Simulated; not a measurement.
# Se4Nb2Na2, PBE: a self-consistent calculation at fixed positions

Program: an electronic-structure code (development build), plane waves with its own PAW datasets. The cell is strained, with displaced atoms. It was generated, and needn't be a real material.

## Input

Lengths are in Å, energies in eV and positions fractional. Keys for the starting density, mixing and convergence are left out.

```yaml
crystal:
  lattice:
    - [1.726523, 2.976979, 0.019126]
    - [-1.76484, 2.999101, 0.020659]
    - [-0.006777, 0.101541, 15.382087]
  atoms:
    - { symbol: Se, position: [0.353923, 0.316706, 0.144155] }
    - { symbol: Se, position: [0.652704, 0.706698, 0.640587] }
    - { symbol: Se, position: [0.310484, 0.35704, 0.355231] }
    - { symbol: Se, position: [0.67595, 0.675751, 0.862147] }
    - { symbol: Nb, position: [0.003113, 0.966387, 0.250799] }
    - { symbol: Nb, position: [0.989919, 0.032488, 0.748857] }
    - { symbol: Na, position: [0.004402, 0.993926, 0.998412] }
    - { symbol: Na, position: [0.970838, 0.043985, 0.50046] }
kpoints:
  mp_grid: { grid: [6, 6, 2], shift: [0.0, 0.5, 0.0] }
magnetization:
  spin_polarized: false
scf:
  occupations: { method: fermi_dirac }
  lower_state_search: "off"
hamiltonian:
  pseudopotentials: { kind: paw }
  xc: pbe
basis:
  ecutwfc: 420
```

## Result

- Free energy: -33961.4818 eV per cell, -4245.1852 eV per atom (its zero depends on the PAW datasets)
- Energy extrapolated to zero smearing: -33961.4764 eV per cell
- Valence electrons: 108
- k-points at the start of the run: 36
- Spin: not polarised

Electrons near each atom are the smooth valence density's integral over a sphere (radii in Å: Se 1.40, Nb 1.40, Na 1.40). The spheres may overlap, only waves up to 11 Å⁻¹ are summed, and the values aren't ionic charges.

| Atom | Electrons |
|---|---|
| Se 1 | 15.24 |
| Se 2 | 15.24 |
| Se 3 | 15.29 |
| Se 4 | 15.19 |
| Nb 5 | 11.51 |
| Nb 6 | 11.38 |
| Na 7 | 8.28 |
| Na 8 | 8.28 |

Long-wave Fourier components of the smooth valence density, as its integral over the cell times exp(-iG·r), in electrons:

| h k l | d, Å | Re | Im |
|---|---|---|---|
| 0 0 1 | 15.381 | 0.10 | -0.55 |
| 0 0 2 | 7.691 | -19.1 | 0.14 |
| 0 0 3 | 5.127 | 0.78 | 2.75 |
| 0 0 4 | 3.845 | -14.1 | 0.92 |
| 0 0 5 | 3.076 | -1.55 | 1.36 |
| 0 1 0 | 3.031 | 7.31 | 0.23 |
| 1 0 0 | 2.998 | 4.89 | 1.20 |
| 1 1 0 | 2.988 | 2.56 | 1.67 |
| 0 1 1 | 2.978 | -26.9 | 3.73 |
| 0 1 -1 | 2.970 | 27.4 | -2.10 |
| 1 0 1 | 2.946 | -30.1 | 0.01 |
| 1 1 1 | 2.940 | 30.2 | -1.33 |
| 1 0 -1 | 2.939 | 28.5 | 0.21 |
| 1 1 -1 | 2.926 | -29.6 | 2.25 |

This state isn't known to be the ground state.
